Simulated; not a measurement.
# Si4O2, r2SCAN: a self-consistent calculation at fixed positions

Program: an electronic-structure code (development build), plane waves with its own PAW datasets. The cell is a known structure type with other elements put in, then strained and with its atoms displaced. It was generated, and needn't be a real material.

## Input

Lengths are in Å, energies in eV and positions fractional. Keys for the starting density, mixing and convergence are left out.

```yaml
crystal:
  lattice:
    - [1.474035, 2.558512, -0.00407]
    - [-1.483595, 2.564031, 0.004519]
    - [-0.027628, -1.706585, 10.579543]
  atoms:
    - { symbol: Si, position: [0.285675, 0.217545, 0.865636] }
    - { symbol: Si, position: [0.680588, 0.680209, 0.126378] }
    - { symbol: Si, position: [0.143476, 0.157064, 0.376733] }
    - { symbol: Si, position: [0.910378, 0.798917, 0.648607] }
    - { symbol: O, position: [0.368293, 0.396462, 0.26853] }
    - { symbol: O, position: [0.609669, 0.52733, 0.739095] }
kpoints:
  mp_grid: { grid: [7, 7, 2], shift: [0.0, 0.5, 0.5] }
magnetization:
  spin_polarized: false
scf:
  occupations: { method: fermi_dirac, width: 0.0865 }
  lower_state_search: "off"
hamiltonian:
  pseudopotentials: { kind: paw }
  xc: r2scan
basis:
  ecutwfc: 500
```

## Result

- Free energy: -3684.9815 eV per cell, -614.1636 eV per atom (its zero depends on the PAW datasets)
- Energy extrapolated to zero smearing: -3684.9518 eV per cell
- Valence electrons: 28
- k-points at the start of the run: 49
- Spin: not polarised

Electrons near each atom are the smooth valence density's integral over a sphere (radii in Å: Si 1.40, O 0.95). The spheres may overlap, only waves up to 11 Å⁻¹ are summed, and the values aren't ionic charges.

| Atom | Electrons |
|---|---|
| Si 1 | 3.23 |
| Si 2 | 3.00 |
| Si 3 | 3.55 |
| Si 4 | 3.73 |
| O 5 | 5.76 |
| O 6 | 5.84 |

Long-wave Fourier components of the smooth valence density, as its integral over the cell times exp(-iG·r), in electrons:

| h k l | d, Å | Re | Im |
|---|---|---|---|
| 0 0 1 | 10.580 | -0.87 | 0.52 |
| 0 0 2 | 5.290 | -11.3 | 0.59 |
| 0 0 3 | 3.526 | 2.57 | -0.90 |
| 0 0 4 | 2.645 | 4.86 | -0.50 |
| 0 1 0 | 2.558 | -6.49 | -1.67 |
| 1 1 -1 | 2.553 | -6.28 | -2.44 |
| 1 0 0 | 2.548 | -5.12 | -0.59 |
| 0 1 -1 | 2.530 | 3.26 | 0.74 |
| 1 1 0 | 2.529 | 1.82 | 0.67 |
| 1 0 -1 | 2.527 | 4.92 | 0.38 |
| 0 1 1 | 2.445 | -2.60 | -0.36 |
| 1 1 -2 | 2.437 | -1.88 | -0.57 |
| 1 0 1 | 2.430 | -5.04 | 0.02 |
| 1 0 -2 | 2.376 | 3.27 | 0.55 |

This state isn't known to be the ground state.
